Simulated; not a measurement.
# Bi6S6O4, PBE: a self-consistent calculation at fixed positions

Program: an electronic-structure code (development build), plane waves with its own PAW datasets. The cell is a slab in vacuum. It was generated, and needn't be a real material.

## Input

Lengths are in Å, energies in eV and positions fractional. Keys for the starting density, mixing and convergence are left out.

```yaml
crystal:
  lattice:
    - [20.932494, 0.0, 0.0]
    - [0.375113, 3.922991, 0.0]
    - [0.0, 0.0, 20.53139314]
  atoms:
    - { symbol: Bi, position: [0.900476, 0.045195, 0.47908211] }
    - { symbol: Bi, position: [0.118777, 0.947383, 0.44134405] }
    - { symbol: Bi, position: [0.596712, 0.186766, 0.51514192] }
    - { symbol: Bi, position: [0.412985, 0.802718, 0.42884225] }
    - { symbol: Bi, position: [0.249143, 0.341843, 0.54060846] }
    - { symbol: Bi, position: [0.791255, 0.617286, 0.58599984] }
    - { symbol: S, position: [0.715893, 0.126955, 0.49334693] }
    - { symbol: S, position: [0.286542, 0.87828, 0.4417814] }
    - { symbol: S, position: [0.439068, 0.323731, 0.52153594] }
    - { symbol: S, position: [0.586537, 0.670023, 0.41400016] }
    - { symbol: S, position: [0.065938, 0.459119, 0.5496386] }
    - { symbol: S, position: [0.973897, 0.509767, 0.55265771] }
    - { symbol: O, position: [0.837447, 0.499115, 0.48566723] }
    - { symbol: O, position: [0.835708, 0.056453, 0.58395699] }
    - { symbol: O, position: [0.174867, 0.49128, 0.45867114] }
    - { symbol: O, position: [0.188411, 0.955301, 0.55800592] }
kpoints:
  mp_grid: { grid: [1, 5, 1], shift: [0.5, 0.5, 0.0] }
magnetization:
  spin_polarized: false
scf:
  occupations: { method: gaussian, width: 0.0246 }
  lower_state_search: "off"
hamiltonian:
  pseudopotentials: { kind: paw }
  xc: pbe
efield:
  axis: 3
  dipole_correction: true
basis:
  ecutwfc: 420
```

## Result

- Free energy: -82055.0810 eV per cell, -5128.4426 eV per atom (its zero depends on the PAW datasets)
- Energy extrapolated to zero smearing: -82055.0810 eV per cell
- Valence electrons: 150
- k-points at the start of the run: 3
- Spin: not polarised

Electrons near each atom are the smooth valence density's integral over a sphere (radii in Å: Bi 1.40, S 1.32, O 0.95). The spheres may overlap, only waves up to 11 Å⁻¹ are summed, and the values aren't ionic charges.

| Atom | Electrons |
|---|---|
| Bi 1 | 12.63 |
| Bi 2 | 12.62 |
| Bi 3 | 12.66 |
| Bi 4 | 12.61 |
| Bi 5 | 12.65 |
| Bi 6 | 12.73 |
| S 7 | 5.15 |
| S 8 | 5.19 |
| S 9 | 5.09 |
| S 10 | 5.01 |
| S 11 | 5.42 |
| S 12 | 5.52 |
| O 13 | 5.56 |
| O 14 | 5.63 |
| O 15 | 5.58 |
| O 16 | 5.51 |

Long-wave Fourier components of the smooth valence density, as its integral over the cell times exp(-iG·r), in electrons:

| h k l | d, Å | Re | Im |
|---|---|---|---|
| 1 0 0 | 20.837 | 11.1 | -2.27 |
| 0 0 1 | 20.531 | -139 | 1.29 |
| 1 0 1 | 14.625 | -21.5 | 10.8 |
| 1 0 -1 | 14.625 | 0.32 | -5.59 |
| 2 0 0 | 10.419 | -17.1 | 3.56 |
| 0 0 2 | 10.266 | 110 | -1.98 |
| 2 0 1 | 9.291 | 11.6 | -12.8 |
| 2 0 -1 | 9.291 | 19.0 | 7.69 |
| 1 0 2 | 9.209 | 26.8 | -16.2 |
| 1 0 -2 | 9.209 | -8.88 | 9.88 |
| 2 0 2 | 7.312 | -5.05 | 17.2 |
| 2 0 -2 | 7.312 | -16.1 | -17.0 |
| 3 0 0 | 6.946 | -28.6 | 7.29 |
| 0 0 3 | 6.844 | -71.7 | 1.72 |

This state isn't known to be the ground state.
